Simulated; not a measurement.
# MnS2, PBE: a self-consistent calculation at fixed positions

Program: an electronic-structure code (development build), plane waves with its own PAW datasets. The system is an isolated atom, molecule or cluster in a periodic box.

## Input

Lengths are in Å, energies in eV and positions fractional. Keys for the starting density, mixing and convergence are left out.

```yaml
crystal:
  lattice:
    - [15.326206, 0.0, 0.0]
    - [0.0, 12.55666, 0.0]
    - [0.0, 0.0, 13.679359]
  atoms:
    - { symbol: Mn, position: [0.537465649, 0.531795881, 0.570222567], spin: 4.5 }
    - { symbol: S, position: [0.383596536, 0.506631755, 0.548122208] }
    - { symbol: S, position: [0.616403464, 0.468204119, 0.429777433] }
kpoints:
  mp_grid: { grid: [1, 1, 1], shift: [0.0, 0.0, 0.0] }
magnetization:
  spin_polarized: true
scf:
  occupations: { method: fermi_dirac }
hamiltonian:
  pseudopotentials: { kind: paw }
  xc: pbe
basis:
  ecutwfc: 420
```

## Result

- Free energy: -5699.2156 eV per cell, -1899.7385 eV per atom (its zero depends on the PAW datasets)
- Energy extrapolated to zero smearing: -5699.1578 eV per cell
- Valence electrons: 27
- k-points at the start of the run: 1
- Spin: collinear
- Total spin moment of the cell: about 3.0 μB

Electrons near each atom are the smooth valence density's integral over a sphere (radii in Å: Mn 1.40, S 1.32). The spheres may overlap, only waves up to 11 Å⁻¹ are summed, and the values aren't ionic charges. The spin moments are the program's own, from other spheres that don't overlap.

| Atom | Electrons | Spin moment, μB |
|---|---|---|
| Mn 1 | 13.79 | 3.92 |
| S 2 | 4.95 | -0.49 |
| S 3 | 4.95 | -0.50 |

Long-wave Fourier components of the smooth valence density, as its integral over the cell times exp(-iG·r), in electrons:

| h k l | d, Å | Re | Im |
|---|---|---|---|
| 1 0 0 | 15.326 | -22.9 | 3.30 |
| 0 0 1 | 13.679 | -24.0 | 5.27 |
| 0 1 0 | 12.557 | -25.6 | 1.87 |
| 1 0 1 | 10.206 | 21.7 | -7.99 |
| 1 0 -1 | 10.206 | 18.9 | 2.45 |
| 1 1 0 | 9.713 | 22.0 | -5.10 |
| 1 -1 0 | 9.713 | 21.5 | -1.10 |
| 0 1 1 | 9.250 | 21.1 | -6.79 |
| 0 1 -1 | 9.250 | 24.5 | 3.42 |
| 1 1 1 | 7.920 | -19.4 | 8.95 |
| 1 1 -1 | 7.920 | -19.8 | -0.14 |
| 1 -1 1 | 7.920 | -21.9 | 6.35 |
| 1 -1 -1 | 7.920 | -16.3 | -4.75 |
| 2 0 0 | 7.663 | 13.4 | -6.08 |

This state isn't known to be the ground state.
